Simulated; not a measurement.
# Pt4Si4, LDA: a self-consistent calculation at fixed positions

Program: an electronic-structure code (development build), plane waves with its own PAW datasets. The cell is strained, with displaced atoms. It was generated, and needn't be a real material.

## Input

Lengths are in Å, energies in eV and positions fractional. Keys for the starting density, mixing and convergence are left out.

```yaml
crystal:
  lattice:
    - [6.10173, 0.004357, -0.031053]
    - [0.00411, 5.644022, -0.033277]
    - [-0.018861, -0.021429, 3.642332]
  atoms:
    - { symbol: Pt, position: [0.166304, 0.036576, 0.260856] }
    - { symbol: Pt, position: [0.81121, 0.980966, 0.642794] }
    - { symbol: Pt, position: [0.709753, 0.485634, 0.743992] }
    - { symbol: Pt, position: [0.318857, 0.512873, 0.191552] }
    - { symbol: Si, position: [0.586315, 0.220764, 0.271115] }
    - { symbol: Si, position: [0.423895, 0.755855, 0.816579] }
    - { symbol: Si, position: [0.144857, 0.269608, 0.766708] }
    - { symbol: Si, position: [0.948731, 0.669655, 0.332427] }
kpoints:
  mp_grid: { grid: [3, 3, 5], shift: [0.5, 0.5, 0.0] }
magnetization:
  spin_polarized: false
scf:
  occupations: { method: fermi_dirac }
  lower_state_search: "off"
hamiltonian:
  pseudopotentials: { kind: paw }
  xc: lda
basis:
  ecutwfc: 420
```

## Result

- Free energy: -51416.9248 eV per cell, -6427.1156 eV per atom (its zero depends on the PAW datasets)
- Energy extrapolated to zero smearing: -51416.8869 eV per cell
- Valence electrons: 88
- k-points at the start of the run: 23
- Spin: not polarised

Electrons near each atom are the smooth valence density's integral over a sphere (radii in Å: Pt 1.40, Si 1.40). The spheres may overlap, only waves up to 11 Å⁻¹ are summed, and the values aren't ionic charges.

| Atom | Electrons |
|---|---|
| Pt 1 | 17.40 |
| Pt 2 | 17.25 |
| Pt 3 | 17.32 |
| Pt 4 | 17.64 |
| Si 5 | 3.73 |
| Si 6 | 4.07 |
| Si 7 | 4.06 |
| Si 8 | 3.83 |

Long-wave Fourier components of the smooth valence density, as the integral over the cell of the density times exp(-iG·r), in electrons:

| h k l | d, Å | Re | Im |
|---|---|---|---|
| 1 0 0 | 6.101 | 2.77 | 0.78 |
| 0 1 0 | 5.644 | -1.43 | -2.09 |
| 1 1 0 | 4.146 | 17.2 | -0.50 |
| 1 -1 0 | 4.140 | 21.6 | 1.12 |
| 0 0 1 | 3.642 | -4.88 | -1.86 |
| 1 0 -1 | 3.142 | 30.6 | -9.72 |
| 1 0 1 | 3.113 | -41.2 | -11.6 |
| 0 1 -1 | 3.077 | -9.13 | 2.48 |
| 2 0 0 | 3.051 | -28.4 | 0.67 |
| 0 1 1 | 3.044 | -12.8 | -3.05 |
| 0 2 0 | 2.822 | 36.3 | -2.80 |
| 1 1 -1 | 2.758 | -2.49 | -0.35 |
| 1 -1 1 | 2.737 | -0.06 | -4.11 |
| 1 -1 -1 | 2.732 | -4.45 | 3.45 |

This state isn't known to be the ground state.
